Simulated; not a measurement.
# Br2Li2O4H8, r2SCAN: a self-consistent calculation at fixed positions

Program: an electronic-structure code (development build), plane waves with its own PAW datasets. The cell is strained, with displaced atoms. It was generated, and needn't be a real material.

## Input

Lengths are in Å, energies in eV and positions fractional. Keys for the starting density, mixing and convergence are left out.

```yaml
crystal:
  lattice:
    - [5.383569, 0.015938, -0.01217]
    - [2.705164, 5.996736, -0.013496]
    - [0.895633, 2.787459, 5.849512]
  atoms:
    - { symbol: Br, position: [0.245615, 0.129737, 0.222843] }
    - { symbol: Br, position: [0.753958, 0.87304, 0.768436] }
    - { symbol: Li, position: [0.31409, 0.362681, 0.493527] }
    - { symbol: Li, position: [0.684666, 0.611451, 0.527784] }
    - { symbol: O, position: [0.998054, 0.702695, 0.303022] }
    - { symbol: O, position: [0.016035, 0.275923, 0.701698] }
    - { symbol: O, position: [0.625209, 0.477226, 0.281739] }
    - { symbol: O, position: [0.358031, 0.528204, 0.715238] }
    - { symbol: H, position: [0.979344, 0.870497, 0.298592] }
    - { symbol: H, position: [0.012266, 0.156902, 0.684491] }
    - { symbol: H, position: [0.793215, 0.394321, 0.283547] }
    - { symbol: H, position: [0.218447, 0.621215, 0.703494] }
    - { symbol: H, position: [0.585142, 0.623772, 0.143492] }
    - { symbol: H, position: [0.424725, 0.367897, 0.843858] }
    - { symbol: H, position: [0.9793, 0.780964, 0.12473] }
    - { symbol: H, position: [0.010776, 0.245575, 0.869269] }
kpoints:
  mp_grid: { grid: [4, 4, 3], shift: [0.0, 0.0, 0.0] }
magnetization:
  spin_polarized: false
scf:
  occupations: { method: fermi_dirac }
  lower_state_search: "off"
hamiltonian:
  pseudopotentials: { kind: paw }
  xc: r2scan
basis:
  ecutwfc: 500
```

## Result

- Free energy: -8403.0119 eV per cell, -525.1882 eV per atom (its zero depends on the PAW datasets)
- Energy extrapolated to zero smearing: -8403.0119 eV per cell
- Valence electrons: 52
- k-points at the start of the run: 26
- Spin: not polarised

Electrons near each atom are the smooth valence density's integral over a sphere (radii in Å: Br 1.40, Li 1.40, O 0.95, H 0.66). The spheres may overlap, only waves up to 11 Å⁻¹ are summed, and the values aren't ionic charges.

| Atom | Electrons |
|---|---|
| Br 1 | 6.11 |
| Br 2 | 6.11 |
| Li 3 | 2.84 |
| Li 4 | 2.79 |
| O 5 | 5.89 |
| O 6 | 6.11 |
| O 7 | 6.17 |
| O 8 | 6.27 |
| H 9 | 0.85 |
| H 10 | 1.42 |
| H 11 | 1.46 |
| H 12 | 1.90 |
| H 13 | 1.09 |
| H 14 | 1.03 |
| H 15 | 0.87 |
| H 16 | 0.90 |

Long-wave Fourier components of the smooth valence density, as its integral over the cell times exp(-iG·r), in electrons:

| h k l | d, Å | Re | Im |
|---|---|---|---|
| 0 0 1 | 5.855 | -8.10 | 0.38 |
| 0 1 0 | 5.411 | -10.5 | -0.34 |
| 0 1 1 | 5.251 | 9.42 | 0.44 |
| 1 0 0 | 4.893 | 3.86 | -0.80 |
| 1 1 0 | 4.670 | -1.55 | 0.04 |
| 1 1 1 | 4.385 | -3.67 | -0.43 |
| 1 0 -1 | 3.866 | -1.56 | -0.06 |
| 1 0 1 | 3.652 | 1.11 | 0.43 |
| 0 1 -1 | 3.326 | 2.11 | -0.35 |
| 0 1 2 | 3.215 | -0.47 | -0.14 |
| 1 2 1 | 3.205 | 2.01 | -0.43 |
| 1 1 -1 | 3.193 | 1.34 | -0.12 |
| 1 -1 -1 | 3.100 | 19.4 | -0.52 |
| 1 -1 0 | 3.071 | 12.5 | 0.43 |

This state isn't known to be the ground state.
